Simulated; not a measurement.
# O6Li2I2, a composed functional: a self-consistent calculation at fixed positions

Program: an electronic-structure code (development build), plane waves with its own PAW datasets. The cell is strained, with displaced atoms. It was generated, and needn't be a real material.

## Input

Lengths are in Å, energies in eV and positions fractional. Keys for the starting density, mixing and convergence are left out.

```yaml
crystal:
  lattice:
    - [5.492989, 0.022716, -0.002177]
    - [-2.726822, 4.706527, -0.058724]
    - [-0.002055, -0.065183, 5.210861]
  atoms:
    - { symbol: O, position: [0.342553, 0.091787, 0.916722] }
    - { symbol: O, position: [0.243966, 0.341058, 0.407042] }
    - { symbol: O, position: [0.909647, 0.248365, 0.915501] }
    - { symbol: O, position: [0.646579, 0.901762, 0.407228] }
    - { symbol: O, position: [0.75446, 0.663062, 0.910928] }
    - { symbol: O, position: [0.090188, 0.746725, 0.412768] }
    - { symbol: Li, position: [0.003427, 0.99471, 0.669869] }
    - { symbol: Li, position: [0.001336, 0.001944, 0.160355] }
    - { symbol: I, position: [0.327472, 0.665672, 0.244206] }
    - { symbol: I, position: [0.665669, 0.333163, 0.750468] }
kpoints:
  mp_grid: { grid: [2, 2, 2], shift: [0, 0, 0] }
magnetization:
  spin_polarized: false
scf:
  occupations: { method: fermi_dirac }
hamiltonian:
  pseudopotentials: { kind: paw }
  xc: { exchange: pbesol, correlation: pbesol, exx: { coeff: 0.314 } }
basis:
  ecutwfc: 420
```

## Result

The hybrid ran on the mesh above. Its free energy and density were then corrected to a 4×4×4 mesh, by adding the change that a PBEsol run showed between the two meshes.

- Free energy: -18710.7370 eV per cell, -1871.0737 eV per atom (its zero depends on the PAW datasets)
- Valence electrons: 76
- k-points at the start of the run: 8
- Spin: not polarised

Electrons near each atom are the smooth valence density's integral over a sphere (radii in Å: O 0.95, Li 1.40, I 1.40). The spheres may overlap, only waves up to 11 Å⁻¹ are summed, and the values aren't ionic charges.

| Atom | Electrons |
|---|---|
| O 1 | 5.76 |
| O 2 | 5.77 |
| O 3 | 5.75 |
| O 4 | 5.81 |
| O 5 | 5.79 |
| O 6 | 5.79 |
| Li 7 | 3.18 |
| Li 8 | 3.24 |
| I 9 | 16.13 |
| I 10 | 15.93 |

Long-wave Fourier components of the smooth valence density, as the integral over the cell of the density times exp(-iG·r), in electrons:

| h k l | d, Å | Re | Im |
|---|---|---|---|
| 0 0 1 | 5.210 | 0.93 | -0.42 |
| 1 0 0 | 4.764 | -4.82 | -0.57 |
| 1 -1 0 | 4.730 | -5.76 | -0.08 |
| 0 1 0 | 4.717 | -5.28 | 0.25 |
| 0 1 -1 | 3.541 | -22.2 | -5.95 |
| 1 0 -1 | 3.539 | 23.1 | 5.75 |
| 1 -1 1 | 3.523 | 23.1 | -4.89 |
| 1 0 1 | 3.493 | -22.8 | 5.39 |
| 1 -1 -1 | 3.481 | -22.5 | -5.92 |
| 0 1 1 | 3.454 | 22.4 | -5.53 |
| 2 -1 0 | 2.746 | 12.2 | 0.47 |
| 1 1 0 | 2.739 | 11.0 | 0.16 |
| 1 -2 0 | 2.719 | 11.5 | 0.08 |
| 0 0 2 | 2.605 | -8.25 | 18.1 |

This state isn't known to be the ground state.
